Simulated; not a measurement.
# K2Fe4S6, r2SCAN: a self-consistent calculation at fixed positions

Program: an electronic-structure code (development build), plane waves with its own PAW datasets. The cell matches entry 9013453 of the Crystallography Open Database, at 0.981 times its volume per atom.

## Input

Lengths are in Å, energies in eV and positions fractional. Keys for the starting density, mixing and convergence are left out.

```yaml
crystal:
  lattice:
    - [4.49199877, 5.47982614, 0.0]
    - [4.49199877, -5.47982614, 0.0]
    - [0.0, 0.0, -5.38325426]
  atoms:
    - { symbol: K, position: [0.6744, 0.3256, 0.75] }
    - { symbol: K, position: [0.3256, 0.6744, 0.25] }
    - { symbol: Fe, position: [0.8488, 0.8488, 0.0] }
    - { symbol: Fe, position: [0.1512, 0.1512, 0.5] }
    - { symbol: Fe, position: [0.1512, 0.1512, 0.0] }
    - { symbol: Fe, position: [0.8488, 0.8488, 0.5] }
    - { symbol: S, position: [0.1159, 0.8841, 0.75] }
    - { symbol: S, position: [0.8841, 0.1159, 0.25] }
    - { symbol: S, position: [0.6007, 0.8303, 0.75] }
    - { symbol: S, position: [0.3993, 0.1697, 0.25] }
    - { symbol: S, position: [0.8303, 0.6007, 0.25] }
    - { symbol: S, position: [0.1697, 0.3993, 0.75] }
kpoints:
  mp_grid: { grid: [3, 3, 4], shift: [0.0, 0.0, 0.0] }
magnetization:
  spin_polarized: false
scf:
  occupations: { method: fermi_dirac }
  lower_state_search: "off"
hamiltonian:
  pseudopotentials: { kind: paw }
  xc: r2scan
basis:
  ecutwfc: 500
```

## Result

- Free energy: -26469.6423 eV per cell, -2205.8035 eV per atom (its zero depends on the PAW datasets)
- Energy extrapolated to zero smearing: -26469.4954 eV per cell
- Valence electrons: 118
- k-points at the start of the run: 12
- Spin: not polarised

Electrons near each atom are the smooth valence density's integral over a sphere (radii in Å: K 1.40, Fe 1.40, S 1.32). The spheres may overlap, only waves up to 11 Å⁻¹ are summed, and the values aren't ionic charges.

| Atom | Electrons |
|---|---|
| K 1 | 7.80 |
| K 2 | 7.80 |
| Fe 3 | 16.06 |
| Fe 4 | 16.06 |
| Fe 5 | 16.06 |
| Fe 6 | 16.06 |
| S 7 | 5.47 |
| S 8 | 5.47 |
| S 9 | 5.38 |
| S 10 | 5.38 |
| S 11 | 5.38 |
| S 12 | 5.38 |

Long-wave Fourier components of the smooth valence density, as its integral over the cell times exp(-iG·r), in electrons:

| h k l | d, Å | Re | Im |
|---|---|---|---|
| 0 1 0 | 6.948 | 31.7 | 0.00 |
| 1 0 0 | 6.948 | 31.7 | 0.00 |
| 1 -1 0 | 5.480 | 52.1 | 0.00 |
| 1 1 0 | 4.492 | -11.4 | 0.00 |
| 0 1 1 | 4.255 | 3.87 | 0.00 |
| 0 1 -1 | 4.255 | -3.87 | 0.00 |
| 1 0 1 | 4.255 | -3.87 | 0.00 |
| 1 0 -1 | 4.255 | 3.87 | 0.00 |
| 1 -1 1 | 3.840 | 2.50 | 0.00 |
| 1 -1 -1 | 3.840 | -2.50 | 0.00 |
| 0 2 0 | 3.474 | -23.3 | 0.00 |
| 2 0 0 | 3.474 | -23.3 | 0.00 |
| 1 -2 0 | 3.384 | 37.1 | 0.00 |
| 2 -1 0 | 3.384 | 37.1 | 0.00 |

This state isn't known to be the ground state.
